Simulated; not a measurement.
# Na4Zr2S6, a composed functional: a self-consistent calculation at fixed positions

Program: an electronic-structure code (development build), plane waves with its own PAW datasets. The cell is a known structure type with other elements put in, then strained and with its atoms displaced. It was generated, and needn't be a real material.

## Input

Lengths are in Å, energies in eV and positions fractional. Keys for the starting density, mixing and convergence are left out.

```yaml
crystal:
  lattice:
    - [6.721632, -0.026144, -0.004538]
    - [3.383487, -5.775222, 0.154846]
    - [2.275666, 0.170899, -6.782775]
  atoms:
    - { symbol: Na, position: [0.98117, 0.002753, 0.997561] }
    - { symbol: Na, position: [0.168814, 0.673433, 0.50472] }
    - { symbol: Na, position: [0.827999, 0.288756, 0.499539] }
    - { symbol: Zr, position: [0.648835, 0.662838, 0.020572] }
    - { symbol: Zr, position: [0.296807, 0.336913, 0.00932] }
    - { symbol: Na, position: [0.544383, 0.977695, 0.482635] }
    - { symbol: S, position: [0.896932, 0.623689, 0.230593] }
    - { symbol: S, position: [0.422868, 0.612684, 0.752424] }
    - { symbol: S, position: [0.063245, 0.412304, 0.724765] }
    - { symbol: S, position: [0.561459, 0.399626, 0.260569] }
    - { symbol: S, position: [0.273133, 0.979087, 0.233393] }
    - { symbol: S, position: [0.70536, 0.017616, 0.808796] }
kpoints:
  mp_grid: { grid: [3, 3, 3], shift: [0.0, 0.0, 0.0] }
magnetization:
  spin_polarized: false
scf:
  occupations: { method: tetrahedron }
  lower_state_search: "off"
hamiltonian:
  pseudopotentials: { kind: paw }
  xc: { exchange: pbe, correlation: lda }
basis:
  ecutwfc: 420
```

## Result

- Free energy: -19978.8779 eV per cell, -1664.9065 eV per atom (its zero depends on the PAW datasets)
- Valence electrons: 96
- k-points at the start of the run: 14
- Spin: not polarised

Electrons near each atom are the smooth valence density's integral over a sphere (radii in Å: Na 1.40, Zr 1.40, S 1.32). The spheres may overlap, only waves up to 11 Å⁻¹ are summed, and the values aren't ionic charges.

| Atom | Electrons |
|---|---|
| Na 1 | 8.30 |
| Na 2 | 8.47 |
| Na 3 | 8.34 |
| Zr 4 | 9.93 |
| Zr 5 | 9.79 |
| Na 6 | 8.23 |
| S 7 | 5.52 |
| S 8 | 5.36 |
| S 9 | 5.36 |
| S 10 | 5.45 |
| S 11 | 5.46 |
| S 12 | 5.44 |

Long-wave Fourier components of the smooth valence density, as its integral over the cell times exp(-iG·r), in electrons:

| h k l | d, Å | Re | Im |
|---|---|---|---|
| 0 0 1 | 6.774 | 5.52 | -2.62 |
| 0 1 0 | 5.756 | -5.26 | 1.59 |
| 1 1 0 | 5.632 | -0.38 | 1.45 |
| 1 0 0 | 5.516 | -2.82 | 2.26 |
| 1 0 1 | 5.098 | 0.04 | 1.09 |
| 1 1 1 | 5.006 | -10.4 | -0.59 |
| 0 1 -1 | 4.507 | -1.91 | 0.93 |
| 0 1 1 | 4.274 | 0.76 | -0.36 |
| 1 1 -1 | 3.871 | 2.21 | -2.85 |
| 1 0 -1 | 3.757 | -0.18 | -2.80 |
| 0 0 2 | 3.387 | 22.1 | -0.90 |
| 1 0 2 | 3.377 | 0.06 | -0.70 |
| 1 2 0 | 3.323 | 0.74 | -0.74 |
| 2 1 1 | 3.319 | -1.06 | 4.62 |

This state isn't known to be the ground state.
